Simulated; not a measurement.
# As2O6Ba6B2, r2SCAN: a self-consistent calculation at fixed positions

Program: an electronic-structure code (development build), plane waves with its own PAW datasets. The cell is strained, with displaced atoms. It was generated, and needn't be a real material.

## Input

Lengths are in Å, energies in eV and positions fractional. Keys for the starting density, mixing and convergence are left out.

```yaml
crystal:
  lattice:
    - [5.544869, 0.000477, 0.000584]
    - [-2.772022, 4.815104, 0.001866]
    - [0.001437, 0.006131, 13.660108]
  atoms:
    - { symbol: As, position: [0.997634, 0.015466, 0.997649] }
    - { symbol: As, position: [0.995535, 0.995026, 0.499511] }
    - { symbol: O, position: [0.512939, 0.055046, 0.248608] }
    - { symbol: O, position: [0.481453, 0.523595, 0.749723] }
    - { symbol: O, position: [0.963081, 0.474716, 0.243153] }
    - { symbol: O, position: [0.477078, 0.979863, 0.75573] }
    - { symbol: O, position: [0.530116, 0.47769, 0.253299] }
    - { symbol: O, position: [0.047253, 0.525279, 0.751568] }
    - { symbol: Ba, position: [0.325103, 0.667344, 0.100396] }
    - { symbol: Ba, position: [0.666733, 0.321989, 0.597656] }
    - { symbol: Ba, position: [0.322989, 0.67822, 0.395097] }
    - { symbol: Ba, position: [0.670523, 0.349649, 0.902352] }
    - { symbol: B, position: [0.305119, 0.656292, 0.749468] }
    - { symbol: B, position: [0.671317, 0.336697, 0.247557] }
    - { symbol: Ba, position: [0.003856, 0.99521, 0.254727] }
    - { symbol: Ba, position: [0.989423, 0.992247, 0.747035] }
kpoints:
  mp_grid: { grid: [4, 4, 2], shift: [0.0, 0.0, 0.5] }
magnetization:
  spin_polarized: false
scf:
  occupations: { method: fermi_dirac }
  lower_state_search: "off"
hamiltonian:
  pseudopotentials: { kind: paw }
  xc: r2scan
basis:
  ecutwfc: 500
```

## Result

- Free energy: -49264.5304 eV per cell, -3079.0331 eV per atom (its zero depends on the PAW datasets)
- Energy extrapolated to zero smearing: -49264.5303 eV per cell
- Valence electrons: 132
- k-points at the start of the run: 16
- Spin: not polarised

Electrons near each atom are the smooth valence density's integral over a sphere (radii in Å: As 1.40, O 0.95, Ba 1.40, B 1.15). The spheres may overlap, only waves up to 11 Å⁻¹ are summed, and the values aren't ionic charges.

| Atom | Electrons |
|---|---|
| As 1 | 14.06 |
| As 2 | 14.08 |
| O 3 | 5.91 |
| O 4 | 5.79 |
| O 5 | 5.87 |
| O 6 | 5.75 |
| O 7 | 5.90 |
| O 8 | 6.02 |
| Ba 9 | 7.35 |
| Ba 10 | 7.35 |
| Ba 11 | 7.36 |
| Ba 12 | 7.36 |
| B 13 | 5.01 |
| B 14 | 5.40 |
| Ba 15 | 7.41 |
| Ba 16 | 7.41 |

Long-wave Fourier components of the smooth valence density, as the integral over the cell of the density times exp(-iG·r), in electrons:

| h k l | d, Å | Re | Im |
|---|---|---|---|
| 0 0 1 | 13.660 | 0.23 | -0.28 |
| 0 0 2 | 6.830 | -17.7 | 0.87 |
| 0 1 0 | 4.815 | 13.0 | -1.19 |
| 1 0 0 | 4.806 | 13.9 | 0.14 |
| 1 -1 0 | 4.805 | 11.6 | -1.11 |
| 0 0 3 | 4.553 | 0.03 | 0.74 |
| 0 1 1 | 4.543 | 1.75 | -1.09 |
| 0 1 -1 | 4.540 | -4.37 | -1.53 |
| 1 0 1 | 4.534 | -3.84 | -0.08 |
| 1 -1 -1 | 4.533 | -2.61 | 0.68 |
| 1 0 -1 | 4.532 | 3.56 | -0.22 |
| 1 -1 1 | 4.532 | 2.27 | 2.12 |
| 0 1 2 | 3.937 | 22.0 | 0.02 |
| 0 1 -2 | 3.934 | 23.6 | -1.06 |

This state isn't known to be the ground state.
